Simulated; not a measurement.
# HCl, a composed functional: a self-consistent calculation at fixed positions

Program: an electronic-structure code (development build), plane waves with its own PAW datasets. The cell is strained, with displaced atoms. It was generated, and needn't be a real material.

## Input

Lengths are in Å, energies in eV and positions fractional. Keys for the starting density, mixing and convergence are left out.

```yaml
crystal:
  lattice:
    - [-0.033819, 2.749899, 2.846148]
    - [2.670485, 0.009808, 2.802522]
    - [2.617318, 2.653106, 0.062975]
  atoms:
    - { symbol: H, position: [0.129858, 0.996336, 0.878667] }
    - { symbol: Cl, position: [0.443961, 0.569523, 0.440371] }
kpoints:
  mp_grid: { grid: [6, 6, 6], shift: [0.0, 0.5, 0.5] }
magnetization:
  spin_polarized: false
scf:
  occupations: { method: fermi_dirac, width: 0.0484 }
  lower_state_search: "off"
hamiltonian:
  pseudopotentials: { kind: paw }
  xc: { exchange: { rpw86: 0.69, slater: 0.31 }, correlation: pbe }
basis:
  ecutwfc: 420
```

## Result

- Free energy: -1087.6574 eV per cell, -543.8287 eV per atom (its zero depends on the PAW datasets)
- Energy extrapolated to zero smearing: -1087.6574 eV per cell
- Valence electrons: 8
- k-points at the start of the run: 108
- Spin: not polarised

Electrons near each atom are the smooth valence density's integral over a sphere (radii in Å: H 0.66, Cl 1.28). The spheres may overlap, only waves up to 11 Å⁻¹ are summed, and the values aren't ionic charges.

| Atom | Electrons |
|---|---|
| H 1 | 0.31 |
| Cl 2 | 5.93 |

Long-wave Fourier components of the smooth valence density, as its integral over the cell times exp(-iG·r), in electrons:

| h k l | d, Å | Re | Im |
|---|---|---|---|
| 1 0 0 | 3.202 | -3.19 | -1.68 |
| 1 1 1 | 3.146 | -3.07 | -1.07 |
| 0 1 0 | 3.136 | -2.85 | 1.59 |
| 0 0 1 | 3.053 | -2.97 | -0.97 |
| 1 1 0 | 2.791 | 3.27 | -0.55 |
| 1 0 1 | 2.694 | 2.51 | 1.86 |
| 0 1 1 | 2.660 | 3.04 | 0.11 |
| 2 1 1 | 1.977 | 1.16 | 0.59 |
| 1 2 1 | 1.933 | 1.40 | -0.16 |
| 1 -1 0 | 1.924 | 0.94 | 0.66 |
| 1 0 -1 | 1.918 | 1.12 | -0.23 |
| 0 1 -1 | 1.902 | 0.93 | -0.94 |
| 1 1 2 | 1.863 | 0.96 | 0.78 |
| 2 1 0 | 1.690 | -0.62 | -0.32 |

This state isn't known to be the ground state.
